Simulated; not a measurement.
# Mn4Tl4Sb4, r2SCAN: a self-consistent calculation at fixed positions

Program: an electronic-structure code (development build), plane waves with its own PAW datasets. The cell is a known structure type with other elements put in, then strained and with its atoms displaced. It was generated, and needn't be a real material.

## Input

Lengths are in Å, energies in eV and positions fractional. Keys for the starting density, mixing and convergence are left out.

```yaml
crystal:
  lattice:
    - [7.609731, 0.000313, -0.000267]
    - [0.000187, 4.546435, 7.6e-05]
    - [-0.000278, 0.000133, 7.924388]
  atoms:
    - { symbol: Mn, position: [0.834329, 0.746355, 0.412102] }
    - { symbol: Mn, position: [0.63813, 0.246121, 0.910452] }
    - { symbol: Mn, position: [0.339514, 0.779588, 0.097073] }
    - { symbol: Mn, position: [0.152296, 0.253627, 0.589751] }
    - { symbol: Tl, position: [0.489108, 0.778108, 0.672977] }
    - { symbol: Tl, position: [0.993499, 0.241301, 0.178458] }
    - { symbol: Tl, position: [0.00514, 0.761352, 0.834741] }
    - { symbol: Tl, position: [0.50572, 0.252198, 0.329492] }
    - { symbol: Sb, position: [0.699893, 0.733836, 0.080341] }
    - { symbol: Sb, position: [0.797144, 0.238565, 0.59568] }
    - { symbol: Sb, position: [0.207116, 0.72613, 0.393581] }
    - { symbol: Sb, position: [0.319797, 0.226393, 0.909306] }
kpoints:
  mp_grid: { grid: [3, 4, 3], shift: [0.5, 0.5, 0.0] }
magnetization:
  spin_polarized: false
scf:
  occupations: { method: fermi_dirac, width: 0.0197 }
  lower_state_search: "off"
hamiltonian:
  pseudopotentials: { kind: paw }
  xc: r2scan
basis:
  ecutwfc: 500
```

## Result

- Free energy: -87436.3970 eV per cell, -7286.3664 eV per atom (its zero depends on the PAW datasets)
- Energy extrapolated to zero smearing: -87436.3833 eV per cell
- Valence electrons: 172
- k-points at the start of the run: 18
- Spin: not polarised

Electrons near each atom are the smooth valence density's integral over a sphere (radii in Å: Mn 1.40, Tl 1.40, Sb 1.40). The spheres may overlap, only waves up to 11 Å⁻¹ are summed, and the values aren't ionic charges.

| Atom | Electrons |
|---|---|
| Mn 1 | 14.20 |
| Mn 2 | 14.45 |
| Mn 3 | 14.37 |
| Mn 4 | 14.20 |
| Tl 5 | 11.29 |
| Tl 6 | 11.27 |
| Tl 7 | 11.27 |
| Tl 8 | 11.28 |
| Sb 9 | 13.19 |
| Sb 10 | 13.18 |
| Sb 11 | 13.19 |
| Sb 12 | 13.29 |

Long-wave Fourier components of the smooth valence density, as its integral over the cell times exp(-iG·r), in electrons:

| h k l | d, Å | Re | Im |
|---|---|---|---|
| 0 0 1 | 7.924 | 1.03 | -0.77 |
| 1 0 0 | 7.610 | -3.76 | -0.29 |
| 1 0 -1 | 5.489 | -18.2 | 0.82 |
| 1 0 1 | 5.489 | -19.7 | -2.01 |
| 0 1 0 | 4.546 | 4.48 | -0.42 |
| 0 0 2 | 3.962 | 16.9 | 1.49 |
| 0 1 1 | 3.944 | 22.0 | 4.39 |
| 0 1 -1 | 3.943 | -15.2 | -2.08 |
| 1 1 0 | 3.903 | -1.29 | -0.29 |
| 1 -1 0 | 3.903 | -3.75 | -3.65 |
| 2 0 0 | 3.805 | -15.7 | 1.21 |
| 1 0 -2 | 3.514 | -2.00 | 5.97 |
| 1 0 2 | 3.514 | -1.21 | 0.90 |
| 1 1 -1 | 3.501 | 2.01 | 0.72 |

This state isn't known to be the ground state.
